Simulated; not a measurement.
# Zr2Te2Ge2, r2SCAN: a self-consistent calculation at fixed positions

Program: an electronic-structure code (development build), plane waves with its own PAW datasets. The cell is strained, with displaced atoms. It was generated, and needn't be a real material.

## Input

Lengths are in Å, energies in eV and positions fractional. Keys for the starting density, mixing and convergence are left out.

```yaml
crystal:
  lattice:
    - [3.904017, 0.002753, -0.001181]
    - [0.002753, 3.903126, -0.001943]
    - [-0.002652, -0.004364, 8.766445]
  atoms:
    - { symbol: Zr, position: [0.006756, 0.492383, 0.233964] }
    - { symbol: Zr, position: [0.49089, 0.968475, 0.752961] }
    - { symbol: Te, position: [0.01492, 0.475745, 0.633318] }
    - { symbol: Te, position: [0.552621, 0.965777, 0.382149] }
    - { symbol: Ge, position: [0.971, 0.960288, 0.999918] }
    - { symbol: Ge, position: [0.500922, 0.510588, 0.994745] }
kpoints:
  mp_grid: { grid: [5, 5, 2], shift: [0.0, 0.0, 0.0] }
magnetization:
  spin_polarized: false
scf:
  occupations: { method: fermi_dirac }
  lower_state_search: "off"
hamiltonian:
  pseudopotentials: { kind: paw }
  xc: r2scan
basis:
  ecutwfc: 500
```

## Result

- Free energy: -30990.4427 eV per cell, -5165.0738 eV per atom (its zero depends on the PAW datasets)
- Energy extrapolated to zero smearing: -30990.4127 eV per cell
- Valence electrons: 84
- k-points at the start of the run: 26
- Spin: not polarised

Electrons near each atom are the smooth valence density's integral over a sphere (radii in Å: Zr 1.40, Te 1.40, Ge 1.40). The spheres may overlap, only waves up to 11 Å⁻¹ are summed, and the values aren't ionic charges.

| Atom | Electrons |
|---|---|
| Zr 1 | 9.93 |
| Zr 2 | 9.99 |
| Te 3 | 14.30 |
| Te 4 | 14.23 |
| Ge 5 | 13.08 |
| Ge 6 | 13.08 |

Long-wave Fourier components of the smooth valence density, as the integral over the cell of the density times exp(-iG·r), in electrons:

| h k l | d, Å | Re | Im |
|---|---|---|---|
| 0 0 1 | 8.766 | 6.96 | 1.51 |
| 0 0 2 | 4.383 | 6.50 | -0.55 |
| 1 0 0 | 3.904 | 0.39 | 3.95 |
| 0 1 0 | 3.903 | -0.58 | 5.33 |
| 1 0 -1 | 3.567 | -2.50 | -0.49 |
| 0 1 -1 | 3.567 | -2.57 | 4.24 |
| 1 0 1 | 3.566 | 4.01 | 0.56 |
| 0 1 1 | 3.564 | -0.49 | 1.20 |
| 0 0 3 | 2.922 | 29.8 | -1.24 |
| 0 1 -2 | 2.916 | 4.96 | -16.3 |
| 1 0 -2 | 2.916 | 2.17 | 22.5 |
| 1 0 2 | 2.914 | -5.64 | -17.1 |
| 0 1 2 | 2.913 | -2.03 | 21.2 |
| 1 1 0 | 2.762 | -10.1 | 2.31 |

This state isn't known to be the ground state.
